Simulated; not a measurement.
# HgAs2Co6, PBE: a self-consistent calculation at fixed positions

Program: an electronic-structure code (development build), plane waves with its own PAW datasets. The cell is a known structure type with other elements put in, then strained and with its atoms displaced. It was generated, and needn't be a real material.

## Input

Lengths are in Å, energies in eV and positions fractional. Keys for the starting density, mixing and convergence are left out.

```yaml
crystal:
  lattice:
    - [5.152479, -0.057027, -0.011409]
    - [-2.625626, 4.578683, -0.078088]
    - [-0.011727, -0.09945, 5.421152]
  atoms:
    - { symbol: Hg, position: [0.996782, 0.003721, 0.001409] }
    - { symbol: As, position: [0.340048, 0.663642, 0.493966] }
    - { symbol: As, position: [0.67315, 0.332822, 0.500379] }
    - { symbol: Co, position: [0.389854, 0.016372, 0.304772] }
    - { symbol: Co, position: [0.001833, 0.375437, 0.293006] }
    - { symbol: Co, position: [0.633117, 0.634162, 0.280497] }
    - { symbol: Co, position: [0.987755, 0.608408, 0.696429] }
    - { symbol: Co, position: [0.622664, 0.000218, 0.704101] }
    - { symbol: Co, position: [0.380266, 0.379233, 0.712847] }
kpoints:
  mp_grid: { grid: [4, 4, 4], shift: [0.5, 0.0, 0.5] }
magnetization:
  spin_polarized: false
scf:
  occupations: { method: cold, width: 0.0153 }
  lower_state_search: "off"
hamiltonian:
  pseudopotentials: { kind: paw }
  xc: pbe
basis:
  ecutwfc: 420
```

## Result

- Free energy: -54267.8346 eV per cell, -6029.7594 eV per atom (its zero depends on the PAW datasets)
- Energy extrapolated to zero smearing: -54267.8344 eV per cell
- Valence electrons: 152
- k-points at the start of the run: 32
- Spin: not polarised

Electrons near each atom are the smooth valence density's integral over a sphere (radii in Å: Hg 1.40, As 1.40, Co 1.39). The spheres may overlap, only waves up to 11 Å⁻¹ are summed, and the values aren't ionic charges.

| Atom | Electrons |
|---|---|
| Hg 1 | 18.92 |
| As 2 | 17.02 |
| As 3 | 17.67 |
| Co 4 | 17.69 |
| Co 5 | 17.70 |
| Co 6 | 17.27 |
| Co 7 | 17.84 |
| Co 8 | 17.53 |
| Co 9 | 17.29 |

Long-wave Fourier components of the smooth valence density, as its integral over the cell times exp(-iG·r), in electrons:

| h k l | d, Å | Re | Im |
|---|---|---|---|
| 0 0 1 | 5.418 | -34.3 | -0.79 |
| 0 1 0 | 4.547 | -9.56 | -2.32 |
| 1 -1 0 | 4.525 | -8.69 | 1.45 |
| 1 0 0 | 4.441 | -9.49 | 3.53 |
| 0 1 -1 | 3.548 | 26.2 | 1.28 |
| 1 -1 1 | 3.497 | 31.4 | 0.53 |
| 1 0 -1 | 3.473 | 26.9 | 0.38 |
| 1 -1 -1 | 3.450 | 30.1 | 1.73 |
| 0 1 1 | 3.422 | 27.2 | -0.75 |
| 1 0 1 | 3.398 | 26.9 | -0.45 |
| 0 0 2 | 2.709 | -30.2 | -0.69 |
| 1 -2 0 | 2.638 | -0.97 | -2.28 |
| 1 1 0 | 2.588 | -7.46 | -0.40 |
| 2 -1 0 | 2.576 | -1.93 | -0.60 |

This state isn't known to be the ground state.
